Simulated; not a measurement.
# Cl8Sn4, r2SCAN: a self-consistent calculation at fixed positions

Program: an electronic-structure code (development build), plane waves with its own PAW datasets. The cell matches entry 2310517 of the Crystallography Open Database, at 1.033 times its volume per atom.

## Input

Lengths are in Å, energies in eV and positions fractional. Keys for the starting density, mixing and convergence are left out.

```yaml
crystal:
  lattice:
    - [7.87717, 0.0, 0.0]
    - [0.0, 9.306443, 0.0]
    - [0.0, 0.0, 4.477847]
  atoms:
    - { symbol: Cl, position: [0.022, 0.845, 0.25] }
    - { symbol: Cl, position: [0.978, 0.155, 0.75] }
    - { symbol: Cl, position: [0.522, 0.655, 0.25] }
    - { symbol: Cl, position: [0.478, 0.345, 0.75] }
    - { symbol: Cl, position: [0.644, 0.075, 0.25] }
    - { symbol: Cl, position: [0.356, 0.925, 0.75] }
    - { symbol: Cl, position: [0.144, 0.425, 0.25] }
    - { symbol: Cl, position: [0.856, 0.575, 0.75] }
    - { symbol: Sn, position: [0.231, 0.074, 0.25] }
    - { symbol: Sn, position: [0.769, 0.926, 0.75] }
    - { symbol: Sn, position: [0.731, 0.426, 0.25] }
    - { symbol: Sn, position: [0.269, 0.574, 0.75] }
kpoints:
  mp_grid: { grid: [3, 2, 4], shift: [0.0, 0.5, 0.5] }
magnetization:
  spin_polarized: false
scf:
  occupations: { method: fermi_dirac }
  lower_state_search: "off"
hamiltonian:
  pseudopotentials: { kind: paw }
  xc: r2scan
total_charge: 1
basis:
  ecutwfc: 500
```

## Result

- Free energy: -32839.9986 eV per cell, -2736.6665 eV per atom (its zero depends on the PAW datasets)
- Energy extrapolated to zero smearing: -32839.8773 eV per cell
- Valence electrons: 111
- k-points at the start of the run: 4
- Spin: not polarised

Electrons near each atom are the smooth valence density's integral over a sphere (radii in Å: Cl 1.28, Sn 1.40). The spheres may overlap, only waves up to 11 Å⁻¹ are summed, and the values aren't ionic charges.

| Atom | Electrons |
|---|---|
| Cl 1 | 6.14 |
| Cl 2 | 6.14 |
| Cl 3 | 6.14 |
| Cl 4 | 6.14 |
| Cl 5 | 6.14 |
| Cl 6 | 6.14 |
| Cl 7 | 6.14 |
| Cl 8 | 6.14 |
| Sn 9 | 11.79 |
| Sn 10 | 11.79 |
| Sn 11 | 11.79 |
| Sn 12 | 11.79 |

Long-wave Fourier components of the smooth valence density, as its integral over the cell times exp(-iG·r), in electrons:

| h k l | d, Å | Re | Im |
|---|---|---|---|
| 1 1 0 | 6.013 | 5.14 | 0.00 |
| 1 -1 0 | 6.013 | 5.14 | 0.00 |
| 0 2 0 | 4.653 | 29.8 | 0.00 |
| 0 1 1 | 4.035 | -10.5 | 0.00 |
| 0 1 -1 | 4.035 | 10.5 | 0.00 |
| 1 2 0 | 4.006 | -16.6 | 0.00 |
| 1 -2 0 | 4.006 | 16.6 | 0.00 |
| 2 0 0 | 3.939 | -24.0 | 0.00 |
| 2 1 0 | 3.627 | -7.54 | 0.00 |
| 2 -1 0 | 3.627 | 7.54 | 0.00 |
| 1 1 1 | 3.591 | -21.6 | 0.00 |
| 1 1 -1 | 3.591 | 21.6 | 0.00 |
| 1 -1 1 | 3.591 | -21.6 | 0.00 |
| 1 -1 -1 | 3.591 | 21.6 | 0.00 |

This state isn't known to be the ground state.
